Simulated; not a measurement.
# BaBr, r2SCAN: a self-consistent calculation at fixed positions

Program: an electronic-structure code (development build), plane waves with its own PAW datasets. The cell is a known structure type with other elements put in, at an estimated volume. It was generated, and needn't be a real material.

## Input

Lengths are in Å, energies in eV and positions fractional. Keys for the starting density, mixing and convergence are left out.

```yaml
crystal:
  lattice:
    - [0.0, 3.331085, 3.331085]
    - [3.331085, 0.0, 3.331085]
    - [3.331085, 3.331085, 0.0]
  atoms:
    - { symbol: Ba, position: [0.0, 0.0, 0.0] }
    - { symbol: Br, position: [0.5, 0.5, 0.5] }
kpoints:
  mp_grid: { grid: [5, 5, 5], shift: [0.0, 0.0, 0.0] }
magnetization:
  spin_polarized: false
scf:
  occupations: { method: cold, width: 0.0155 }
  lower_state_search: "off"
hamiltonian:
  pseudopotentials: { kind: paw }
  xc: r2scan
basis:
  ecutwfc: 500
```

## Result

- Free energy: -8760.9027 eV per cell, -4380.4514 eV per atom (its zero depends on the PAW datasets)
- Energy extrapolated to zero smearing: -8760.9024 eV per cell
- Valence electrons: 17
- k-points at the start of the run: 10
- Spin: not polarised

Electrons near each atom are the smooth valence density's integral over a sphere (radii in Å: Ba 1.40, Br 1.40). The spheres may overlap, only waves up to 11 Å⁻¹ are summed, and the values aren't ionic charges.

| Atom | Electrons |
|---|---|
| Ba 1 | 7.39 |
| Br 2 | 6.15 |

Long-wave Fourier components of the smooth valence density, as its integral over the cell times exp(-iG·r), in electrons:

| h k l | d, Å | Re | Im |
|---|---|---|---|
| 0 0 1 | 3.846 | 0.82 | 0.00 |
| 0 1 0 | 3.846 | 0.82 | 0.00 |
| 1 0 0 | 3.846 | 0.82 | 0.00 |
| 1 1 1 | 3.846 | 0.82 | 0.00 |
| 0 1 1 | 3.331 | 7.46 | 0.00 |
| 1 0 1 | 3.331 | 7.46 | 0.00 |
| 1 1 0 | 3.331 | 7.46 | 0.00 |
| 0 1 -1 | 2.355 | 3.45 | 0.00 |
| 1 0 -1 | 2.355 | 3.45 | 0.00 |
| 1 1 2 | 2.355 | 3.45 | 0.00 |
| 1 2 1 | 2.355 | 3.45 | 0.00 |
| 1 -1 0 | 2.355 | 3.45 | 0.00 |
| 2 1 1 | 2.355 | 3.45 | 0.00 |
| 0 1 2 | 2.009 | 0.22 | 0.00 |

This state isn't known to be the ground state.
